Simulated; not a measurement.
# RhLiO2, r2SCAN: a self-consistent calculation at fixed positions

Program: an electronic-structure code (development build), plane waves with its own PAW datasets. The cell is strained, with displaced atoms. It was generated, and needn't be a real material.

## Input

Lengths are in Å, energies in eV and positions fractional. Keys for the starting density, mixing and convergence are left out.

```yaml
crystal:
  lattice:
    - [3.045704, -0.020699, -0.005353]
    - [-1.540778, 2.640494, -0.026802]
    - [-1.537277, 0.833338, 4.683026]
  atoms:
    - { symbol: Rh, position: [0.996911, 0.005777, 0.99129] }
    - { symbol: Li, position: [0.482709, 0.490326, 0.507978] }
    - { symbol: O, position: [0.263254, 0.765323, 0.748455] }
    - { symbol: O, position: [0.754251, 0.259254, 0.248319] }
kpoints:
  mp_grid: { grid: [7, 7, 4], shift: [0.5, 0.5, 0.0] }
magnetization:
  spin_polarized: true
  magnetic_field: -10.04
scf:
  occupations: { method: cold, width: 0.0152 }
hamiltonian:
  pseudopotentials: { kind: paw }
  xc: r2scan
basis:
  ecutwfc: 500
```

## Result

- Free energy: -7757.8922 eV per cell, -1939.4731 eV per atom (its zero depends on the PAW datasets)
- Energy extrapolated to zero smearing: -7757.8922 eV per cell
- Valence electrons: 32
- k-points at the start of the run: 99
- Spin: collinear, with every site's spin moment under 0.01 μB

Electrons near each atom are the smooth valence density's integral over a sphere (radii in Å: Rh 1.40, Li 1.40, O 0.95). The spheres may overlap, only waves up to 11 Å⁻¹ are summed, and the values aren't ionic charges.

| Atom | Electrons |
|---|---|
| Rh 1 | 16.43 |
| Li 2 | 3.35 |
| O 3 | 5.70 |
| O 4 | 5.67 |

Long-wave Fourier components of the smooth valence density, as the integral over the cell of the density times exp(-iG·r), in electrons:

| h k l | d, Å | Re | Im |
|---|---|---|---|
| 0 0 1 | 4.689 | 11.4 | 0.85 |
| 1 -1 -1 | 2.602 | 7.71 | -0.16 |
| 0 1 0 | 2.595 | 7.75 | -0.46 |
| 1 0 0 | 2.569 | 7.31 | -0.01 |
| 1 -1 0 | 2.487 | 2.85 | 0.41 |
| 1 0 -1 | 2.467 | 2.83 | 0.47 |
| 0 1 1 | 2.445 | 2.82 | 0.70 |
| 0 0 2 | 2.345 | 2.67 | 0.61 |
| 0 1 -1 | 2.129 | 15.3 | -1.07 |
| 1 -1 -2 | 2.109 | 15.2 | -0.16 |
| 1 0 1 | 2.087 | 14.9 | 0.34 |
| 1 -1 1 | 1.937 | 4.90 | 0.71 |
| 1 0 -2 | 1.931 | 5.12 | -0.90 |
| 0 1 2 | 1.900 | 4.67 | 0.51 |

This state isn't known to be the ground state.
